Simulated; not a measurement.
# Y4Zn2B2O8, a composed functional: a self-consistent calculation at fixed positions

Program: an electronic-structure code (development build), plane waves with its own PAW datasets. The cell is a known structure type with other elements put in, at an estimated volume. It was generated, and needn't be a real material.

## Input

Lengths are in Å, energies in eV and positions fractional. Keys for the starting density, mixing and convergence are left out.

```yaml
crystal:
  lattice:
    - [7.096463, 0.0, 0.0]
    - [0.0, 5.499254, 0.0]
    - [-0.00925, 0.0, 5.297065]
  atoms:
    - { symbol: "Y", position: [0.746, 0.695, 0.997] }
    - { symbol: "Y", position: [0.246, 0.305, 0.497] }
    - { symbol: "Y", position: [0.505, 0.177, 0.997] }
    - { symbol: "Y", position: [0.005, 0.823, 0.497] }
    - { symbol: Zn, position: [0.003, 0.192, 0.999] }
    - { symbol: Zn, position: [0.503, 0.808, 0.499] }
    - { symbol: B, position: [0.245, 0.688, 0.0] }
    - { symbol: B, position: [0.745, 0.312, 0.5] }
    - { symbol: O, position: [0.724, 0.601, 0.435] }
    - { symbol: O, position: [0.224, 0.399, 0.935] }
    - { symbol: O, position: [0.556, 0.154, 0.437] }
    - { symbol: O, position: [0.056, 0.846, 0.937] }
    - { symbol: O, position: [0.935, 0.221, 0.359] }
    - { symbol: O, position: [0.435, 0.779, 0.859] }
    - { symbol: O, position: [0.286, 0.689, 0.302] }
    - { symbol: O, position: [0.786, 0.311, 0.802] }
kpoints:
  mp_grid: { grid: [3, 4, 4], shift: [0.0, 0.5, 0.0] }
magnetization:
  spin_polarized: false
scf:
  occupations: { method: fermi_dirac }
  lower_state_search: "off"
hamiltonian:
  pseudopotentials: { kind: paw }
  xc:
    exchange: { pbe: { weight: 1.0, kappa: 0.517, mu: 0.2211 } }
    correlation: pbe
basis:
  ecutwfc: 420
```

## Result

- Free energy: -26843.5317 eV per cell, -1677.7207 eV per atom (its zero depends on the PAW datasets)
- Energy extrapolated to zero smearing: -26843.3422 eV per cell
- Valence electrons: 122
- k-points at the start of the run: 14
- Spin: not polarised

Electrons near each atom are the smooth valence density's integral over a sphere (radii in Å: Y 1.40, Zn 1.40, B 1.15, O 0.95). The spheres may overlap, only waves up to 11 Å⁻¹ are summed, and the values aren't ionic charges.

| Atom | Electrons |
|---|---|
| Y 1 | 9.06 |
| Y 2 | 9.06 |
| Y 3 | 9.06 |
| Y 4 | 9.06 |
| Zn 5 | 11.93 |
| Zn 6 | 11.93 |
| B 7 | 3.45 |
| B 8 | 3.45 |
| O 9 | 5.73 |
| O 10 | 5.73 |
| O 11 | 5.72 |
| O 12 | 5.72 |
| O 13 | 5.73 |
| O 14 | 5.73 |
| O 15 | 5.73 |
| O 16 | 5.73 |

Long-wave Fourier components of the smooth valence density, as its integral over the cell times exp(-iG·r), in electrons:

| h k l | d, Å | Re | Im |
|---|---|---|---|
| 0 1 0 | 5.499 | 3.00 | 0.00 |
| 1 1 0 | 4.347 | -0.01 | -10.0 |
| 1 -1 0 | 4.347 | 0.01 | 10.0 |
| 1 0 -1 | 4.248 | 11.3 | -0.11 |
| 1 0 1 | 4.241 | 8.74 | -1.89 |
| 0 1 1 | 3.815 | 0.47 | -8.55 |
| 0 1 -1 | 3.815 | -0.47 | -8.55 |
| 2 0 0 | 3.548 | 11.1 | -0.41 |
| 1 1 -1 | 3.362 | 1.79 | 1.42 |
| 1 -1 -1 | 3.362 | 1.79 | 1.42 |
| 1 1 1 | 3.358 | 4.92 | 0.25 |
| 1 -1 1 | 3.358 | 4.92 | 0.25 |
| 2 1 0 | 2.982 | 29.7 | -1.67 |
| 2 -1 0 | 2.982 | 29.7 | -1.67 |

This state isn't known to be the ground state.
